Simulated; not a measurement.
# PbCe3, PBE: a self-consistent calculation at fixed positions

Program: an electronic-structure code (development build), plane waves with its own PAW datasets. The cell is a known structure type with other elements put in, at an estimated volume. It was generated, and needn't be a real material.

## Input

Lengths are in Å, energies in eV and positions fractional. Keys for the starting density, mixing and convergence are left out.

```yaml
crystal:
  lattice:
    - [4.90606, 0.0, 0.0]
    - [0.0, 4.90606, 0.0]
    - [0.0, 0.0, 4.90606]
  atoms:
    - { symbol: Pb, position: [0.0, 0.0, 0.0] }
    - { symbol: Ce, position: [0.0, 0.5, 0.5] }
    - { symbol: Ce, position: [0.5, 0.0, 0.5] }
    - { symbol: Ce, position: [0.5, 0.5, 0.0] }
kpoints:
  mp_grid: { grid: [4, 4, 4], shift: [0.0, 0.0, 0.0] }
magnetization:
  spin_polarized: false
scf:
  occupations: { method: fermi_dirac }
  lower_state_search: "off"
hamiltonian:
  pseudopotentials: { kind: paw }
  xc: pbe
basis:
  ecutwfc: 420
```

## Result

- Free energy: -31634.4384 eV per cell, -7908.6096 eV per atom (its zero depends on the PAW datasets)
- Energy extrapolated to zero smearing: -31634.1571 eV per cell
- Valence electrons: 50
- k-points at the start of the run: 10
- Spin: not polarised

Electrons near each atom are the smooth valence density's integral over a sphere (radii in Å: Pb 1.40, Ce 1.40). The spheres may overlap, only waves up to 11 Å⁻¹ are summed, and the values aren't ionic charges.

| Atom | Electrons |
|---|---|
| Pb 1 | 12.17 |
| Ce 2 | 9.44 |
| Ce 3 | 9.44 |
| Ce 4 | 9.44 |

Long-wave Fourier components of the smooth valence density, as its integral over the cell times exp(-iG·r), in electrons:

| h k l | d, Å | Re | Im |
|---|---|---|---|
| 0 0 1 | 4.906 | 2.70 | 0.00 |
| 0 1 0 | 4.906 | 2.70 | 0.00 |
| 1 0 0 | 4.906 | 2.70 | 0.00 |
| 0 1 1 | 3.469 | 3.02 | 0.00 |
| 0 1 -1 | 3.469 | 3.02 | 0.00 |
| 1 0 1 | 3.469 | 3.02 | 0.00 |
| 1 0 -1 | 3.469 | 3.02 | 0.00 |
| 1 1 0 | 3.469 | 3.02 | 0.00 |
| 1 -1 0 | 3.469 | 3.02 | 0.00 |
| 1 1 1 | 2.833 | 19.3 | 0.00 |
| 1 1 -1 | 2.833 | 19.3 | 0.00 |
| 1 -1 1 | 2.833 | 19.3 | 0.00 |
| 1 -1 -1 | 2.833 | 19.3 | 0.00 |
| 0 0 2 | 2.453 | 14.8 | 0.00 |

This state isn't known to be the ground state.
